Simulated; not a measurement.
# Ge4Se4, r2SCAN: a self-consistent calculation at fixed positions

Program: an electronic-structure code (development build), plane waves with its own PAW datasets. The cell is a known structure type with other elements put in, at an estimated volume. It was generated, and needn't be a real material.

## Input

Lengths are in Å, energies in eV and positions fractional. Keys for the starting density, mixing and convergence are left out.

```yaml
crystal:
  lattice:
    - [4.455631, 0.0, 0.0]
    - [0.0, 10.817858, 0.0]
    - [0.0, 0.0, 3.782106]
  atoms:
    - { symbol: Ge, position: [0.106, 0.121, 0.25] }
    - { symbol: Ge, position: [0.894, 0.879, 0.75] }
    - { symbol: Ge, position: [0.606, 0.379, 0.75] }
    - { symbol: Ge, position: [0.394, 0.621, 0.25] }
    - { symbol: Se, position: [0.503, 0.852, 0.25] }
    - { symbol: Se, position: [0.497, 0.148, 0.75] }
    - { symbol: Se, position: [0.003, 0.648, 0.75] }
    - { symbol: Se, position: [0.997, 0.352, 0.25] }
kpoints:
  mp_grid: { grid: [4, 2, 5], shift: [0.5, 0.0, 0.0] }
magnetization:
  spin_polarized: false
scf:
  occupations: { method: cold, width: 0.1598 }
  lower_state_search: "off"
hamiltonian:
  pseudopotentials: { kind: paw }
  xc: r2scan
basis:
  ecutwfc: 500
```

## Result

- Free energy: -39125.5705 eV per cell, -4890.6963 eV per atom (its zero depends on the PAW datasets)
- Energy extrapolated to zero smearing: -39125.5705 eV per cell
- Valence electrons: 120
- k-points at the start of the run: 12
- Spin: not polarised

Electrons near each atom are the smooth valence density's integral over a sphere (radii in Å: Ge 1.40, Se 1.40). The spheres may overlap, only waves up to 11 Å⁻¹ are summed, and the values aren't ionic charges.

| Atom | Electrons |
|---|---|
| Ge 1 | 12.66 |
| Ge 2 | 12.66 |
| Ge 3 | 12.66 |
| Ge 4 | 12.66 |
| Se 5 | 15.11 |
| Se 6 | 15.11 |
| Se 7 | 15.11 |
| Se 8 | 15.11 |

Long-wave Fourier components of the smooth valence density, as its integral over the cell times exp(-iG·r), in electrons:

| h k l | d, Å | Re | Im |
|---|---|---|---|
| 0 2 0 | 5.409 | -13.4 | 0.00 |
| 1 1 0 | 4.120 | -5.22 | 0.00 |
| 1 -1 0 | 4.120 | -5.22 | 0.00 |
| 1 2 0 | 3.439 | -26.2 | 0.00 |
| 1 -2 0 | 3.439 | 26.2 | 0.00 |
| 0 2 1 | 3.099 | 3.57 | 0.00 |
| 0 2 -1 | 3.099 | -3.57 | 0.00 |
| 1 0 1 | 2.883 | -22.3 | 0.00 |
| 1 0 -1 | 2.883 | 22.3 | 0.00 |
| 1 3 0 | 2.803 | 20.3 | 0.00 |
| 1 -3 0 | 2.803 | 20.3 | 0.00 |
| 1 1 1 | 2.786 | -53.2 | 0.00 |
| 1 1 -1 | 2.786 | 53.2 | 0.00 |
| 1 -1 1 | 2.786 | 53.2 | 0.00 |

This state isn't known to be the ground state.
